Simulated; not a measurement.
# As2Yb2Na2, PBE: a self-consistent calculation at fixed positions

Program: an electronic-structure code (development build), plane waves with its own PAW datasets. The cell is a known structure type with other elements put in, at an estimated volume. It was generated, and needn't be a real material.

## Input

Lengths are in Å, energies in eV and positions fractional. Keys for the starting density, mixing and convergence are left out.

```yaml
crystal:
  lattice:
    - [4.38457083, 0.0, 0.0]
    - [0.0, 4.38457083, 0.0]
    - [0.0, 0.0, 7.27331213]
  atoms:
    - { symbol: As, position: [0.0, 0.5, 0.7783] }
    - { symbol: As, position: [0.5, 0.0, 0.2217] }
    - { symbol: Yb, position: [0.0, 0.5, 0.353], spin: 1, spin_axis: [-0.8596, -0.32979, 0.3903] }
    - { symbol: Yb, position: [0.5, 0.0, 0.647], spin: 1, spin_axis: [-0.14274, -0.83318, 0.53426] }
    - { symbol: Na, position: [0.0, 0.0, 0.0] }
    - { symbol: Na, position: [0.5, 0.5, 0.0] }
kpoints:
  mp_grid: { grid: [4, 4, 3], shift: [0.5, 0.5, 0.0] }
magnetization:
  noncollinear: true
  spin_orbit: false
scf:
  occupations: { method: fermi_dirac }
hamiltonian:
  pseudopotentials: { kind: paw }
  xc: pbe
basis:
  ecutwfc: 420
```

## Result

- Free energy: -40278.9984 eV per cell, -6713.1664 eV per atom (its zero depends on the PAW datasets)
- Energy extrapolated to zero smearing: -40278.9418 eV per cell
- Valence electrons: 96
- k-points at the start of the run: 6
- Spin: spinor wavefunctions, with every site's spin moment under 0.01 μB

Electrons near each atom are the smooth valence density's integral over a sphere (radii in Å: As 1.40, Yb 1.40, Na 1.40). The spheres may overlap, only waves up to 11 Å⁻¹ are summed, and the values aren't ionic charges.

| Atom | Electrons |
|---|---|
| As 1 | 14.13 |
| As 2 | 14.13 |
| Yb 3 | 22.01 |
| Yb 4 | 22.01 |
| Na 5 | 8.58 |
| Na 6 | 8.58 |

Long-wave Fourier components of the smooth valence density, as its integral over the cell times exp(-iG·r), in electrons:

| h k l | d, Å | Re | Im |
|---|---|---|---|
| 0 0 1 | 7.273 | -4.98 | 0.00 |
| 0 1 1 | 3.755 | 0.00 | 6.58 |
| 0 1 -1 | 3.755 | 0.00 | -6.58 |
| 1 0 1 | 3.755 | 0.00 | -6.58 |
| 1 0 -1 | 3.755 | 0.00 | 6.58 |
| 0 0 2 | 3.637 | -17.0 | 0.00 |
| 1 1 0 | 3.100 | -40.7 | 0.00 |
| 1 -1 0 | 3.100 | -40.7 | 0.00 |
| 1 1 1 | 2.852 | 28.9 | 0.00 |
| 1 1 -1 | 2.852 | 28.9 | 0.00 |
| 1 -1 1 | 2.852 | 28.9 | 0.00 |
| 1 -1 -1 | 2.852 | 28.9 | 0.00 |
| 0 1 2 | 2.799 | 0.00 | -37.2 |
| 0 1 -2 | 2.799 | 0.00 | 37.2 |

This state isn't known to be the ground state.
